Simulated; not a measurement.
# IK2Rb6, r2SCAN: a self-consistent calculation at fixed positions

Program: an electronic-structure code (development build), plane waves with its own PAW datasets. The cell is a known structure type with other elements put in, then strained and with its atoms displaced. It was generated, and needn't be a real material.

## Input

Lengths are in Å, energies in eV and positions fractional. Keys for the starting density, mixing and convergence are left out.

```yaml
crystal:
  lattice:
    - [0.018144, 8.197778, -0.018437]
    - [8.178964, 0.018144, 0.234519]
    - [3.932723, 4.120998, -5.567939]
  atoms:
    - { symbol: I, position: [0.995731, 0.001297, 0.00134] }
    - { symbol: K, position: [0.238156, 0.735479, 0.516526] }
    - { symbol: K, position: [0.751119, 0.254066, 0.490976] }
    - { symbol: Rb, position: [0.247185, 0.24669, 0.502945] }
    - { symbol: Rb, position: [0.74106, 0.746798, 0.510427] }
    - { symbol: Rb, position: [0.259652, 0.256898, 0.994321] }
    - { symbol: Rb, position: [0.254272, 0.760461, 0.986269] }
    - { symbol: Rb, position: [0.755204, 0.762318, 0.982487] }
    - { symbol: Rb, position: [0.730768, 0.239312, 0.011561] }
kpoints:
  mp_grid: { grid: [3, 3, 3], shift: [0.0, 0.5, 0.0] }
magnetization:
  spin_polarized: false
scf:
  occupations: { method: methfessel_paxton, width: 0.0249 }
  lower_state_search: "off"
hamiltonian:
  pseudopotentials: { kind: paw }
  xc: r2scan
basis:
  ecutwfc: 500
```

## Result

- Free energy: -30276.6039 eV per cell, -3364.0671 eV per atom (its zero depends on the PAW datasets)
- Energy extrapolated to zero smearing: -30276.6040 eV per cell
- Valence electrons: 89
- k-points at the start of the run: 14
- Spin: not polarised

Electrons near each atom are the smooth valence density's integral over a sphere (radii in Å: I 1.40, K 1.40, Rb 1.40). The spheres may overlap, only waves up to 11 Å⁻¹ are summed, and the values aren't ionic charges.

| Atom | Electrons |
|---|---|
| I 1 | 15.49 |
| K 2 | 7.86 |
| K 3 | 7.86 |
| Rb 4 | 7.56 |
| Rb 5 | 7.54 |
| Rb 6 | 7.53 |
| Rb 7 | 7.54 |
| Rb 8 | 7.54 |
| Rb 9 | 7.54 |

Long-wave Fourier components of the smooth valence density, as its integral over the cell times exp(-iG·r), in electrons:

| h k l | d, Å | Re | Im |
|---|---|---|---|
| 0 1 0 | 6.817 | 15.5 | -0.16 |
| 1 0 1 | 6.658 | 14.9 | 0.28 |
| 1 0 0 | 6.628 | 14.1 | 0.37 |
| 0 1 1 | 6.453 | 13.8 | -0.23 |
| 1 1 1 | 5.800 | 13.6 | 0.95 |
| 1 -1 0 | 5.773 | 13.6 | 0.27 |
| 0 0 1 | 5.669 | 13.4 | 1.84 |
| 1 -1 1 | 4.137 | 13.8 | 0.72 |
| 1 1 0 | 4.133 | 13.7 | 2.11 |
| 2 0 1 | 4.099 | 13.9 | 0.58 |
| 0 2 1 | 4.084 | 13.8 | 0.63 |
| 1 1 2 | 3.980 | 13.8 | 0.81 |
| 1 -1 -1 | 3.958 | 13.8 | -0.87 |
| 1 2 1 | 3.537 | 14.0 | 0.16 |

This state isn't known to be the ground state.
